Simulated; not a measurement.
# BaTiO3, r2SCAN0: a self-consistent calculation at fixed positions

Program: an electronic-structure code (development build), plane waves with its own PAW datasets. The cell matches entry 2100860 of the Crystallography Open Database, at 0.994 times its volume per atom.

## Input

Lengths are in Å, energies in eV and positions fractional. Keys for the starting density, mixing and convergence are left out.

```yaml
crystal:
  lattice:
    - [3.99202671, 0.0, 0.0]
    - [0.0, 3.99202671, 0.0]
    - [0.0, 0.0, 4.01019134]
  atoms:
    - { symbol: Ba, position: [0.0, 0.0, 0.0] }
    - { symbol: Ti, position: [0.5, 0.5, 0.5], spin: 1.0 }
    - { symbol: O, position: [0.5, 0.5, 0.0] }
    - { symbol: O, position: [0.5, 0.0, 0.5] }
    - { symbol: O, position: [0.0, 0.5, 0.5] }
kpoints:
  mp_grid: { grid: [3, 3, 3], shift: [0, 0, 0] }
magnetization:
  spin_polarized: true
scf:
  occupations: { method: cold, width: 0.0973 }
hamiltonian:
  pseudopotentials: { kind: paw }
  xc: r2scan0
basis:
  ecutwfc: 500
```

## Result

The hybrid ran on the mesh above. Its free energy and density were then corrected to a 5×5×5 mesh, by adding the change that an r2SCAN run showed between the two meshes.

- Free energy: -10181.4018 eV per cell, -2036.2804 eV per atom (its zero depends on the PAW datasets)
- Valence electrons: 40
- k-points at the start of the run: 6
- Spin: collinear, with every site's spin moment under 0.01 μB

Electrons near each atom are the smooth valence density's integral over a sphere (radii in Å: Ba 1.40, Ti 1.40, O 0.95). The spheres may overlap, only waves up to 11 Å⁻¹ are summed, and the values aren't ionic charges.

| Atom | Electrons |
|---|---|
| Ba 1 | 7.43 |
| Ti 2 | 11.55 |
| O 3 | 5.77 |
| O 4 | 5.78 |
| O 5 | 5.78 |

Long-wave Fourier components of the smooth valence density, as its integral over the cell times exp(-iG·r), in electrons:

| h k l | d, Å | Re | Im |
|---|---|---|---|
| 0 0 1 | 4.010 | -8.47 | 0.00 |
| 0 1 0 | 3.992 | -8.46 | 0.00 |
| 1 0 0 | 3.992 | -8.46 | 0.00 |
| 0 1 1 | 2.829 | 5.37 | 0.00 |
| 0 1 -1 | 2.829 | 5.37 | 0.00 |
| 1 0 1 | 2.829 | 5.37 | 0.00 |
| 1 0 -1 | 2.829 | 5.37 | 0.00 |
| 1 1 0 | 2.823 | 5.35 | 0.00 |
| 1 -1 0 | 2.823 | 5.35 | 0.00 |
| 1 1 1 | 2.308 | 7.20 | 0.00 |
| 1 1 -1 | 2.308 | 7.20 | 0.00 |
| 1 -1 1 | 2.308 | 7.20 | 0.00 |
| 1 -1 -1 | 2.308 | 7.20 | 0.00 |
| 0 0 2 | 2.005 | 14.9 | 0.00 |

This state isn't known to be the ground state. A hybrid can settle in a wrong state on a partly filled d or f shell, so these values are doubtful.
